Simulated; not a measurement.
# O10La3Re2, PBE: a self-consistent calculation at fixed positions

Program: an electronic-structure code (development build), plane waves with its own PAW datasets. The cell is a slab in vacuum. It was generated, and needn't be a real material.

## Input

Lengths are in Å, energies in eV and positions fractional. Keys for the starting density, mixing and convergence are left out.

```yaml
crystal:
  lattice:
    - [5.393978, 0.0, 0.0]
    - [2.071717, 6.442294, 0.0]
    - [0.0, 0.0, 15.918741]
  atoms:
    - { symbol: O, position: [0.663697, 0.608733, 0.127602] }
    - { symbol: O, position: [0.325672, 0.477258, 0.011448] }
    - { symbol: O, position: [0.836972, 0.86619, 0.204403] }
    - { symbol: O, position: [0.050485, 0.473512, 0.272298] }
    - { symbol: La, position: [0.676929, 0.728792, 0.315897] }
    - { symbol: La, position: [0.19646, 0.605192, 0.15326] }
    - { symbol: O, position: [0.869773, 0.82191, 0.041616] }
    - { symbol: O, position: [0.531739, 0.41027, 0.27066] }
    - { symbol: O, position: [0.088185, 0.293805, 0.106758] }
    - { symbol: O, position: [0.318523, 0.923712, 0.190179] }
    - { symbol: La, position: [0.949055, 0.176325, 0.240378] }
    - { symbol: Re, position: [0.620743, 0.894209, 0.115495] }
    - { symbol: Re, position: [0.346468, 0.207734, 0.023137] }
    - { symbol: O, position: [0.615446, 0.185298, 0.114632] }
    - { symbol: O, position: [0.358685, 0.918499, 0.016138] }
kpoints:
  mp_grid: { grid: [4, 3, 1], shift: [0.0, 0.0, 0.0] }
magnetization:
  spin_polarized: false
scf:
  occupations: { method: fermi_dirac }
  lower_state_search: "off"
hamiltonian:
  pseudopotentials: { kind: paw }
  xc: pbe
basis:
  ecutwfc: 420
```

## Result

- Free energy: -46163.6558 eV per cell, -3077.5771 eV per atom (its zero depends on the PAW datasets)
- Energy extrapolated to zero smearing: -46163.5173 eV per cell
- Valence electrons: 123
- k-points at the start of the run: 7
- Spin: not polarised

Electrons near each atom are the smooth valence density's integral over a sphere (radii in Å: O 0.95, La 1.40, Re 1.40). The spheres may overlap, only waves up to 11 Å⁻¹ are summed, and the values aren't ionic charges.

| Atom | Electrons |
|---|---|
| O 1 | 5.67 |
| O 2 | 5.67 |
| O 3 | 5.93 |
| O 4 | 5.65 |
| La 5 | 8.25 |
| La 6 | 8.30 |
| O 7 | 5.73 |
| O 8 | 5.52 |
| O 9 | 5.67 |
| O 10 | 5.74 |
| La 11 | 8.32 |
| Re 12 | 15.23 |
| Re 13 | 14.34 |
| O 14 | 5.68 |
| O 15 | 5.63 |

Long-wave Fourier components of the smooth valence density, as the integral over the cell of the density times exp(-iG·r), in electrons:

| h k l | d, Å | Re | Im |
|---|---|---|---|
| 0 0 1 | 15.919 | 61.2 | -78.0 |
| 0 0 2 | 7.959 | -6.36 | -46.5 |
| 0 1 0 | 6.442 | 5.26 | 4.37 |
| 0 1 1 | 5.972 | 18.0 | -2.73 |
| 0 1 -1 | 5.972 | 3.89 | -2.67 |
| 0 0 3 | 5.306 | 2.74 | -10.2 |
| 1 0 0 | 5.135 | -13.1 | -0.36 |
| 0 1 2 | 5.008 | 11.3 | -18.7 |
| 0 1 -2 | 5.008 | 5.00 | 4.65 |
| 1 0 1 | 4.887 | -3.56 | -9.77 |
| 1 0 -1 | 4.887 | -23.2 | -13.1 |
| 1 1 0 | 4.794 | -26.1 | 6.12 |
| 1 1 1 | 4.590 | -19.0 | 21.4 |
| 1 1 -1 | 4.590 | -17.7 | -1.14 |

This state isn't known to be the ground state.
